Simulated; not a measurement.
# Cd2Te2Cs2Se6, r2SCAN: a self-consistent calculation at fixed positions

Program: an electronic-structure code (development build), plane waves with its own PAW datasets. The cell is a known structure type with other elements put in, at an estimated volume. It was generated, and needn't be a real material.

## Input

Lengths are in Å, energies in eV and positions fractional. Keys for the starting density, mixing and convergence are left out.

```yaml
crystal:
  lattice:
    - [4.351847, 0.0, 0.0]
    - [2.175923, -7.846742, 0.0]
    - [0.0, 0.0, -11.264693]
  atoms:
    - { symbol: Cd, position: [0.45588, 0.08824, 0.75] }
    - { symbol: Cd, position: [0.54412, 0.91176, 0.25] }
    - { symbol: Te, position: [0.0, 0.0, 0.0] }
    - { symbol: Te, position: [0.0, 0.0, 0.5] }
    - { symbol: Cs, position: [0.74296, 0.51408, 0.75] }
    - { symbol: Cs, position: [0.25704, 0.48592, 0.25] }
    - { symbol: Se, position: [0.37457, 0.25086, 0.94952] }
    - { symbol: Se, position: [0.62543, 0.74914, 0.44952] }
    - { symbol: Se, position: [0.62543, 0.74914, 0.05048] }
    - { symbol: Se, position: [0.37457, 0.25086, 0.55048] }
    - { symbol: Se, position: [0.06201, 0.87598, 0.75] }
    - { symbol: Se, position: [0.93799, 0.12402, 0.25] }
kpoints:
  mp_grid: { grid: [4, 3, 2], shift: [0.5, 0.5, 0.5] }
magnetization:
  spin_polarized: false
scf:
  occupations: { method: cold, width: 0.1127 }
  lower_state_search: "off"
hamiltonian:
  pseudopotentials: { kind: paw }
  xc: r2scan
basis:
  ecutwfc: 500
```

## Result

- Free energy: -74773.0566 eV per cell, -6231.0880 eV per atom (its zero depends on the PAW datasets)
- Energy extrapolated to zero smearing: -74773.0530 eV per cell
- Valence electrons: 186
- k-points at the start of the run: 6
- Spin: not polarised

Electrons near each atom are the smooth valence density's integral over a sphere (radii in Å: Cd 1.40, Te 1.40, Cs 1.40, Se 1.40). The spheres may overlap, only waves up to 11 Å⁻¹ are summed, and the values aren't ionic charges.

| Atom | Electrons |
|---|---|
| Cd 1 | 18.77 |
| Cd 2 | 18.77 |
| Te 3 | 13.79 |
| Te 4 | 13.79 |
| Cs 5 | 6.70 |
| Cs 6 | 6.70 |
| Se 7 | 14.92 |
| Se 8 | 14.92 |
| Se 9 | 14.92 |
| Se 10 | 14.92 |
| Se 11 | 15.00 |
| Se 12 | 15.00 |

Long-wave Fourier components of the smooth valence density, as its integral over the cell times exp(-iG·r), in electrons:

| h k l | d, Å | Re | Im |
|---|---|---|---|
| 0 1 0 | 7.847 | 67.1 | 0.00 |
| 0 1 1 | 6.439 | 15.4 | 0.00 |
| 0 1 -1 | 6.439 | -15.4 | 0.00 |
| 0 0 2 | 5.632 | -3.79 | 0.00 |
| 0 1 2 | 4.576 | -12.4 | 0.00 |
| 0 1 -2 | 4.576 | -12.4 | 0.00 |
| 1 0 0 | 4.194 | -20.3 | 0.00 |
| 1 1 0 | 4.194 | -20.3 | 0.00 |
| 1 0 1 | 3.930 | 20.2 | 0.00 |
| 1 0 -1 | 3.930 | -20.2 | 0.00 |
| 1 1 1 | 3.930 | -20.2 | 0.00 |
| 1 1 -1 | 3.930 | 20.2 | 0.00 |
| 0 2 0 | 3.923 | -4.89 | 0.00 |
| 0 2 1 | 3.705 | 3.79 | 0.00 |

This state isn't known to be the ground state.
